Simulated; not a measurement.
# In3Li6Au3, a composed functional: a self-consistent calculation at fixed positions

Program: an electronic-structure code (development build), plane waves with its own PAW datasets. The cell is a slab in vacuum. It was generated, and needn't be a real material.

## Input

Lengths are in Å, energies in eV and positions fractional. Keys for the starting density, mixing and convergence are left out.

```yaml
crystal:
  lattice:
    - [4.576735, 0.0, 0.0]
    - [2.031759, -4.02036, 0.0]
    - [0.0, 0.0, 27.08180165]
  atoms:
    - { symbol: In, position: [0.054209, 0.010215, 0.31386391] }
    - { symbol: In, position: [0.330987, 0.418364, 0.44751834] }
    - { symbol: In, position: [0.629457, 0.80655, 0.58599501] }
    - { symbol: Li, position: [0.372079, 0.355661, 0.35414627] }
    - { symbol: Li, position: [0.656936, 0.772188, 0.48202761] }
    - { symbol: Li, position: [0.968763, 0.137988, 0.61755715] }
    - { symbol: Au, position: [0.000384, 0.067261, 0.41165704] }
    - { symbol: Au, position: [0.35391, 0.407951, 0.54704547] }
    - { symbol: Au, position: [0.62484, 0.827847, 0.6861361] }
    - { symbol: Li, position: [0.717653, 0.719896, 0.38377715] }
    - { symbol: Li, position: [0.015464, 0.0826, 0.51535256] }
    - { symbol: Li, position: [0.295888, 0.471567, 0.65047797] }
kpoints:
  mp_grid: { grid: [5, 5, 1], shift: [0.5, 0.0, 0.0] }
magnetization:
  spin_polarized: false
scf:
  occupations: { method: fermi_dirac }
  lower_state_search: "off"
hamiltonian:
  pseudopotentials: { kind: paw }
  xc: { exchange: r2scan, correlation: pbesol }
efield:
  axis: 3
  dipole_correction: true
basis:
  ecutwfc: 500
```

## Result

- Free energy: -57630.1083 eV per cell, -4802.5090 eV per atom (its zero depends on the PAW datasets)
- Energy extrapolated to zero smearing: -57630.0518 eV per cell
- Valence electrons: 114
- k-points at the start of the run: 13
- Spin: not polarised

Electrons near each atom are the smooth valence density's integral over a sphere (radii in Å: In 1.40, Li 1.40, Au 1.40). The spheres may overlap, only waves up to 11 Å⁻¹ are summed, and the values aren't ionic charges.

| Atom | Electrons |
|---|---|
| In 1 | 11.36 |
| In 2 | 11.61 |
| In 3 | 11.59 |
| Li 4 | 2.75 |
| Li 5 | 2.68 |
| Li 6 | 2.62 |
| Au 7 | 17.97 |
| Au 8 | 17.95 |
| Au 9 | 17.79 |
| Li 10 | 2.78 |
| Li 11 | 2.72 |
| Li 12 | 2.60 |

Long-wave Fourier components of the smooth valence density, as its integral over the cell times exp(-iG·r), in electrons:

| h k l | d, Å | Re | Im |
|---|---|---|---|
| 0 0 1 | 27.082 | -83.6 | 3.53 |
| 0 0 2 | 13.541 | 22.5 | -1.24 |
| 0 0 3 | 9.027 | 15.5 | -4.48 |
| 0 0 4 | 6.771 | -13.1 | 5.54 |
| 0 0 5 | 5.416 | 0.17 | 1.65 |
| 0 0 6 | 4.514 | -7.58 | -11.3 |
| 1 0 0 | 4.085 | -6.35 | -5.36 |
| 1 0 1 | 4.039 | -7.69 | -17.9 |
| 1 0 -1 | 4.039 | 19.0 | 35.6 |
| 0 1 0 | 4.020 | 11.9 | 1.98 |
| 0 1 1 | 3.977 | -18.9 | -3.15 |
| 0 1 -1 | 3.977 | 15.3 | 12.1 |
| 1 0 2 | 3.911 | 6.75 | 15.2 |
| 1 0 -2 | 3.911 | -16.2 | -44.5 |

This state isn't known to be the ground state.
